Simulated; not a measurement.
# Ni2Br6Cs2, r2SCAN +U: a self-consistent calculation at fixed positions

Program: an electronic-structure code (development build), plane waves with its own PAW datasets. The cell is a known structure type with other elements put in, at an estimated volume. It was generated, and needn't be a real material.

## Input

Lengths are in Å, energies in eV and positions fractional. Keys for the starting density, mixing and convergence are left out.

```yaml
crystal:
  lattice:
    - [0.0, 5.18840616, 5.18840616]
    - [5.18840616, 0.0, 5.18840616]
    - [5.18840616, 5.18840616, 0.0]
  atoms:
    - { symbol: Ni, position: [0.0, 0.0, 0.0], spin: 2.0 }
    - { symbol: Ni, position: [0.5, 0.5, 0.5], spin: -2.0 }
    - { symbol: Br, position: [0.75, 0.25, 0.25] }
    - { symbol: Br, position: [0.25, 0.75, 0.75] }
    - { symbol: Br, position: [0.25, 0.75, 0.25] }
    - { symbol: Br, position: [0.75, 0.25, 0.75] }
    - { symbol: Br, position: [0.25, 0.25, 0.75] }
    - { symbol: Br, position: [0.75, 0.75, 0.25] }
    - { symbol: Cs, position: [0.25, 0.25, 0.25] }
    - { symbol: Cs, position: [0.75, 0.75, 0.75] }
kpoints:
  mp_grid: { grid: [3, 3, 3], shift: [0.0, 0.0, 0.0] }
magnetization:
  spin_polarized: true
scf:
  occupations: { method: fermi_dirac }
hamiltonian:
  pseudopotentials: { kind: paw }
  xc: r2scan
  hubbard:
    projectors: all-electron-ortho-atomic
    sites: [{ species: Ni, l: d, u_eff: 6.21 }]
basis:
  ecutwfc: 500
```

## Result

- Free energy: -39829.5021 eV per cell, -3982.9502 eV per atom (its zero depends on the PAW datasets)
- Energy extrapolated to zero smearing: -39829.5020 eV per cell
- Valence electrons: 96
- k-points at the start of the run: 4
- Spin: collinear
- Total spin moment of the cell: about 0.0 μB

Electrons near each atom are the smooth valence density's integral over a sphere (radii in Å: Ni 1.38, Br 1.40, Cs 1.40). The spheres may overlap, only waves up to 11 Å⁻¹ are summed, and the values aren't ionic charges. The spin moments are the program's own, from other spheres that don't overlap.

| Atom | Electrons | Spin moment, μB |
|---|---|---|
| Ni 1 | 16.89 | 1.76 |
| Ni 2 | 16.89 | -1.76 |
| Br 3 | 6.19 | 0.00 |
| Br 4 | 6.19 | 0.00 |
| Br 5 | 6.19 | 0.00 |
| Br 6 | 6.19 | 0.00 |
| Br 7 | 6.19 | 0.00 |
| Br 8 | 6.19 | 0.00 |
| Cs 9 | 6.69 | 0.00 |
| Cs 10 | 6.69 | 0.00 |

Long-wave Fourier components of the smooth valence density, as the integral over the cell of the density times exp(-iG·r), in electrons:

| h k l | d, Å | Re | Im |
|---|---|---|---|
| 0 1 1 | 5.188 | 30.3 | 0.00 |
| 1 0 1 | 5.188 | 30.3 | 0.00 |
| 1 1 0 | 5.188 | 30.3 | 0.00 |
| 0 1 -1 | 3.669 | 29.3 | 0.00 |
| 1 0 -1 | 3.669 | 29.3 | 0.00 |
| 1 1 2 | 3.669 | 29.3 | 0.00 |
| 1 2 1 | 3.669 | 29.3 | 0.00 |
| 1 -1 0 | 3.669 | 29.3 | 0.00 |
| 2 1 1 | 3.669 | 29.3 | 0.00 |
| 0 0 2 | 2.995 | 3.48 | 0.00 |
| 0 2 0 | 2.995 | 3.48 | 0.00 |
| 2 0 0 | 2.995 | 3.48 | 0.00 |
| 2 2 2 | 2.995 | 3.48 | 0.00 |
| 0 2 2 | 2.594 | 41.5 | 0.00 |

This state isn't known to be the ground state.
